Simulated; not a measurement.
# Cu2Si2Sr, a composed functional: a self-consistent calculation at fixed positions

Program: an electronic-structure code (development build), plane waves with its own PAW datasets. The cell is strained, with displaced atoms. It was generated, and needn't be a real material.

## Input

Lengths are in Å, energies in eV and positions fractional. Keys for the starting density, mixing and convergence are left out.

```yaml
crystal:
  lattice:
    - [-0.011868, 4.08686, -0.09412]
    - [4.137877, -0.011868, -0.04308]
    - [2.114291, 2.149543, -5.020973]
  atoms:
    - { symbol: Cu, position: [0.757614, 0.25219, 0.513416], spin: 1.0 }
    - { symbol: Cu, position: [0.269515, 0.747395, 0.498989], spin: 1.0 }
    - { symbol: Si, position: [0.36672, 0.380993, 0.256573] }
    - { symbol: Si, position: [0.654916, 0.617911, 0.748658] }
    - { symbol: Sr, position: [0.00028, 0.02059, 0.986066] }
kpoints:
  mp_grid: { grid: [3, 3, 2], shift: [0, 0, 0] }
magnetization:
  spin_polarized: true
scf:
  occupations: { method: fermi_dirac }
hamiltonian:
  pseudopotentials: { kind: paw }
  xc:
    exchange: pbe
    correlation: pbe
    exx: { coeff: 0.363, omega: 0.267 }
basis:
  ecutwfc: 420
```

## Result

The hybrid ran on the mesh above. Its free energy and density were then corrected to a 5×5×4 mesh, by adding the change that a PBE run showed between the two meshes.

- Free energy: -18069.8433 eV per cell, -3613.9687 eV per atom (its zero depends on the PAW datasets)
- Valence electrons: 56
- k-points at the start of the run: 10
- Spin: collinear, with every site's spin moment under 0.01 μB

Electrons near each atom are the smooth valence density's integral over a sphere (radii in Å: Cu 1.40, Si 1.40, Sr 1.40). The spheres may overlap, only waves up to 11 Å⁻¹ are summed, and the values aren't ionic charges.

| Atom | Electrons |
|---|---|
| Cu 1 | 18.86 |
| Cu 2 | 18.85 |
| Si 3 | 3.48 |
| Si 4 | 3.53 |
| Sr 5 | 8.17 |

Long-wave Fourier components of the smooth valence density, as its integral over the cell times exp(-iG·r), in electrons:

| h k l | d, Å | Re | Im |
|---|---|---|---|
| 0 0 1 | 4.948 | -27.1 | 1.97 |
| 0 1 1 | 3.846 | 5.47 | -0.30 |
| 1 0 1 | 3.837 | 2.84 | 0.79 |
| 0 1 0 | 3.789 | 2.71 | -0.77 |
| 1 0 0 | 3.715 | 2.47 | 0.25 |
| 1 -1 0 | 2.916 | -22.4 | 2.92 |
| 1 1 1 | 2.897 | -22.3 | 3.19 |
| 1 0 2 | 2.625 | 6.11 | 0.34 |
| 0 1 2 | 2.606 | 1.93 | 0.36 |
| 0 1 -1 | 2.553 | 3.60 | -0.80 |
| 1 1 2 | 2.553 | 30.3 | -4.18 |
| 1 -1 1 | 2.532 | 30.4 | -2.61 |
| 1 0 -1 | 2.510 | 6.61 | -0.46 |
| 1 -1 -1 | 2.493 | 29.8 | -1.12 |

This state isn't known to be the ground state.
